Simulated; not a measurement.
# Tl2In2K2S8, r2SCAN: a self-consistent calculation at fixed positions

Program: an electronic-structure code (development build), plane waves with its own PAW datasets. The cell is a known structure type with other elements put in, then strained and with its atoms displaced. It was generated, and needn't be a real material.

## Input

Lengths are in Å, energies in eV and positions fractional. Keys for the starting density, mixing and convergence are left out.

```yaml
crystal:
  lattice:
    - [6.710067, -0.023293, -0.036236]
    - [-0.023791, 6.758761, -0.194303]
    - [-2.756317, -0.22996, 8.331956]
  atoms:
    - { symbol: Tl, position: [0.298001, 0.952677, 0.963416] }
    - { symbol: Tl, position: [0.749587, 0.471745, 0.037689] }
    - { symbol: In, position: [0.70053, 0.991604, 0.832827] }
    - { symbol: In, position: [0.27286, 0.449787, 0.178452] }
    - { symbol: K, position: [0.21999, 0.992272, 0.427437] }
    - { symbol: K, position: [0.741972, 0.48092, 0.567752] }
    - { symbol: S, position: [0.487682, 0.213498, 0.773057] }
    - { symbol: S, position: [0.512844, 0.729712, 0.196538] }
    - { symbol: S, position: [0.490862, 0.238638, 0.205295] }
    - { symbol: S, position: [0.522893, 0.716613, 0.749708] }
    - { symbol: S, position: [0.922481, 0.011138, 0.653218] }
    - { symbol: S, position: [0.092075, 0.495208, 0.348901] }
    - { symbol: S, position: [0.06843, 0.549374, 0.904679] }
    - { symbol: S, position: [0.93942, 0.068453, 0.069065] }
kpoints:
  mp_grid: { grid: [3, 3, 2], shift: [0.5, 0.5, 0.0] }
magnetization:
  spin_polarized: false
scf:
  occupations: { method: gaussian, width: 0.0201 }
  lower_state_search: "off"
hamiltonian:
  pseudopotentials: { kind: paw }
  xc: r2scan
basis:
  ecutwfc: 500
```

## Result

- Free energy: -44473.0160 eV per cell, -3176.6440 eV per atom (its zero depends on the PAW datasets)
- Energy extrapolated to zero smearing: -44473.0148 eV per cell
- Valence electrons: 118
- k-points at the start of the run: 10
- Spin: not polarised

Electrons near each atom are the smooth valence density's integral over a sphere (radii in Å: Tl 1.40, In 1.40, K 1.40, S 1.32). The spheres may overlap, only waves up to 11 Å⁻¹ are summed, and the values aren't ionic charges.

| Atom | Electrons |
|---|---|
| Tl 1 | 11.08 |
| Tl 2 | 11.05 |
| In 3 | 12.37 |
| In 4 | 12.19 |
| K 5 | 7.81 |
| K 6 | 7.83 |
| S 7 | 5.53 |
| S 8 | 5.22 |
| S 9 | 5.61 |
| S 10 | 5.39 |
| S 11 | 5.12 |
| S 12 | 5.34 |
| S 13 | 5.17 |
| S 14 | 5.38 |

Long-wave Fourier components of the smooth valence density, as its integral over the cell times exp(-iG·r), in electrons:

| h k l | d, Å | Re | Im |
|---|---|---|---|
| 0 0 1 | 8.307 | 26.4 | 0.62 |
| 0 1 0 | 6.750 | -0.14 | -3.29 |
| 1 0 0 | 6.358 | -9.22 | 0.02 |
| 1 0 -1 | 6.072 | 15.5 | 3.55 |
| 0 1 -1 | 5.393 | 6.71 | -20.7 |
| 0 1 1 | 5.097 | -4.66 | 19.7 |
| 1 -1 0 | 4.687 | -4.27 | -4.03 |
| 1 1 0 | 4.572 | -0.85 | -6.44 |
| 1 1 -1 | 4.556 | -2.06 | 2.70 |
| 1 -1 -1 | 4.474 | -7.36 | 9.04 |
| 1 0 1 | 4.413 | -26.2 | -1.47 |
| 0 0 2 | 4.153 | 0.52 | -1.87 |
| 1 0 -2 | 4.135 | 6.75 | -0.46 |
| 1 -1 1 | 3.777 | -6.19 | -1.15 |

This state isn't known to be the ground state.
